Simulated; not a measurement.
# F11Ag2Ni2, r2SCAN: a self-consistent calculation at fixed positions

Program: an electronic-structure code (development build), plane waves with its own PAW datasets. The cell is a crystal's, with a point defect. It was generated, and needn't be a real material.

## Input

Lengths are in Å, energies in eV and positions fractional. Keys for the starting density, mixing and convergence are left out.

```yaml
crystal:
  lattice:
    - [2.295984, 4.150559, 0.062545]
    - [-4.883085, 0.05581, -0.000982]
    - [-2.186964, -1.060523, 9.293701]
  atoms:
    - { symbol: F, position: [0.370997, 0.986866, 0.134109] }
    - { symbol: F, position: [0.594744, 0.042733, 0.876829] }
    - { symbol: F, position: [0.035964, 0.45479, 0.363233] }
    - { symbol: F, position: [0.005378, 0.512028, 0.639737] }
    - { symbol: Ag, position: [0.528118, 0.512735, 0.50447] }
    - { symbol: F, position: [0.758613, 0.880986, 0.387256] }
    - { symbol: Ag, position: [0.971061, 0.985484, 0.00214] }
    - { symbol: F, position: [0.423544, 0.19848, 0.37853] }
    - { symbol: F, position: [0.538037, 0.796905, 0.629756] }
    - { symbol: F, position: [0.986966, 0.281367, 0.134686] }
    - { symbol: F, position: [0.988198, 0.744987, 0.864127] }
    - { symbol: F, position: [0.674842, 0.522358, 0.135547] }
    - { symbol: F, position: [0.295328, 0.433268, 0.84806] }
    - { symbol: Ni, position: [0.709724, 0.216897, 0.253381] }
    - { symbol: Ni, position: [0.339226, 0.829704, 0.731272] }
kpoints:
  mp_grid: { grid: [4, 4, 2], shift: [0.0, 0.5, 0.5] }
magnetization:
  spin_polarized: false
scf:
  occupations: { method: fermi_dirac }
  lower_state_search: "off"
hamiltonian:
  pseudopotentials: { kind: paw }
  xc: r2scan
basis:
  ecutwfc: 500
```

## Result

- Free energy: -35793.1110 eV per cell, -2386.2074 eV per atom (its zero depends on the PAW datasets)
- Energy extrapolated to zero smearing: -35792.9880 eV per cell
- Valence electrons: 151
- k-points at the start of the run: 16
- Spin: not polarised

Electrons near each atom are the smooth valence density's integral over a sphere (radii in Å: F 0.96, Ag 1.40, Ni 1.38). The spheres may overlap, only waves up to 11 Å⁻¹ are summed, and the values aren't ionic charges.

| Atom | Electrons |
|---|---|
| F 1 | 6.73 |
| F 2 | 6.71 |
| F 3 | 6.71 |
| F 4 | 6.67 |
| Ag 5 | 18.31 |
| F 6 | 6.78 |
| Ag 7 | 18.03 |
| F 8 | 6.70 |
| F 9 | 6.94 |
| F 10 | 6.70 |
| F 11 | 6.67 |
| F 12 | 6.74 |
| F 13 | 6.62 |
| Ni 14 | 19.38 |
| Ni 15 | 19.15 |

Long-wave Fourier components of the smooth valence density, as its integral over the cell times exp(-iG·r), in electrons:

| h k l | d, Å | Re | Im |
|---|---|---|---|
| 0 0 1 | 9.309 | 0.93 | -3.85 |
| 0 0 2 | 4.655 | -5.80 | 1.97 |
| 0 1 0 | 4.248 | 5.14 | 1.43 |
| 1 0 0 | 4.155 | -12.2 | 9.78 |
| 0 1 1 | 4.113 | -9.31 | -4.45 |
| 1 -1 -1 | 4.056 | 10.1 | -1.49 |
| 1 -1 0 | 4.005 | -11.2 | 4.48 |
| 1 0 -1 | 3.946 | -1.55 | 3.90 |
| 1 0 1 | 3.659 | 56.3 | -5.80 |
| 0 1 -1 | 3.656 | 67.1 | -5.15 |
| 1 -1 -2 | 3.486 | 54.9 | -9.46 |
| 0 1 2 | 3.413 | 1.60 | 9.63 |
| 1 -1 1 | 3.391 | -5.45 | -6.69 |
| 1 0 -2 | 3.269 | 9.23 | 2.33 |

This state isn't known to be the ground state.
